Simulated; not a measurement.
# Pb2IrLi, r2SCAN: a self-consistent calculation at fixed positions

Program: an electronic-structure code (development build), plane waves with its own PAW datasets. The cell is a known structure type with other elements put in, then strained and with its atoms displaced. It was generated, and needn't be a real material.

## Input

Lengths are in Å, energies in eV and positions fractional. Keys for the starting density, mixing and convergence are left out.

```yaml
crystal:
  lattice:
    - [0.111901, 3.587954, 3.595677]
    - [3.648552, 0.071692, 3.635885]
    - [3.619169, 3.598779, 0.101076]
  atoms:
    - { symbol: Pb, position: [0.269934, 0.249158, 0.239684] }
    - { symbol: Pb, position: [0.745509, 0.753634, 0.751461] }
    - { symbol: Ir, position: [0.018235, 0.993811, 0.987559] }
    - { symbol: Li, position: [0.508641, 0.486255, 0.487337] }
kpoints:
  mp_grid: { grid: [5, 5, 5], shift: [0.5, 0.0, 0.0] }
magnetization:
  spin_polarized: false
scf:
  occupations: { method: fermi_dirac, width: 0.0495 }
  lower_state_search: "off"
hamiltonian:
  pseudopotentials: { kind: paw }
  xc: r2scan
basis:
  ecutwfc: 500
```

## Result

- Free energy: -35995.1554 eV per cell, -8998.7889 eV per atom (its zero depends on the PAW datasets)
- Energy extrapolated to zero smearing: -35995.1408 eV per cell
- Valence electrons: 48
- k-points at the start of the run: 63
- Spin: not polarised

Electrons near each atom are the smooth valence density's integral over a sphere (radii in Å: Pb 1.40, Ir 1.40, Li 1.40). The spheres may overlap, only waves up to 11 Å⁻¹ are summed, and the values aren't ionic charges.

| Atom | Electrons |
|---|---|
| Pb 1 | 11.99 |
| Pb 2 | 12.00 |
| Ir 3 | 15.70 |
| Li 4 | 2.47 |

Long-wave Fourier components of the smooth valence density, as its integral over the cell times exp(-iG·r), in electrons:

| h k l | d, Å | Re | Im |
|---|---|---|---|
| 1 1 1 | 4.228 | 11.3 | -0.23 |
| 0 1 0 | 4.116 | 10.9 | 0.31 |
| 0 0 1 | 4.072 | 11.3 | 0.85 |
| 1 0 0 | 4.055 | 9.04 | -1.27 |
| 0 1 1 | 3.575 | -4.10 | 1.35 |
| 1 1 0 | 3.563 | -3.97 | 0.20 |
| 1 0 1 | 3.556 | -3.98 | -0.01 |
| 1 2 1 | 2.575 | 22.5 | 0.20 |
| 1 1 2 | 2.550 | 22.2 | 0.97 |
| 2 1 1 | 2.538 | 22.0 | -1.78 |
| 0 1 -1 | 2.497 | 21.6 | -0.74 |
| 1 -1 0 | 2.493 | 21.4 | -1.94 |
| 1 0 -1 | 2.475 | 21.1 | -2.64 |
| 1 2 2 | 2.195 | 5.34 | 0.37 |

This state isn't known to be the ground state.
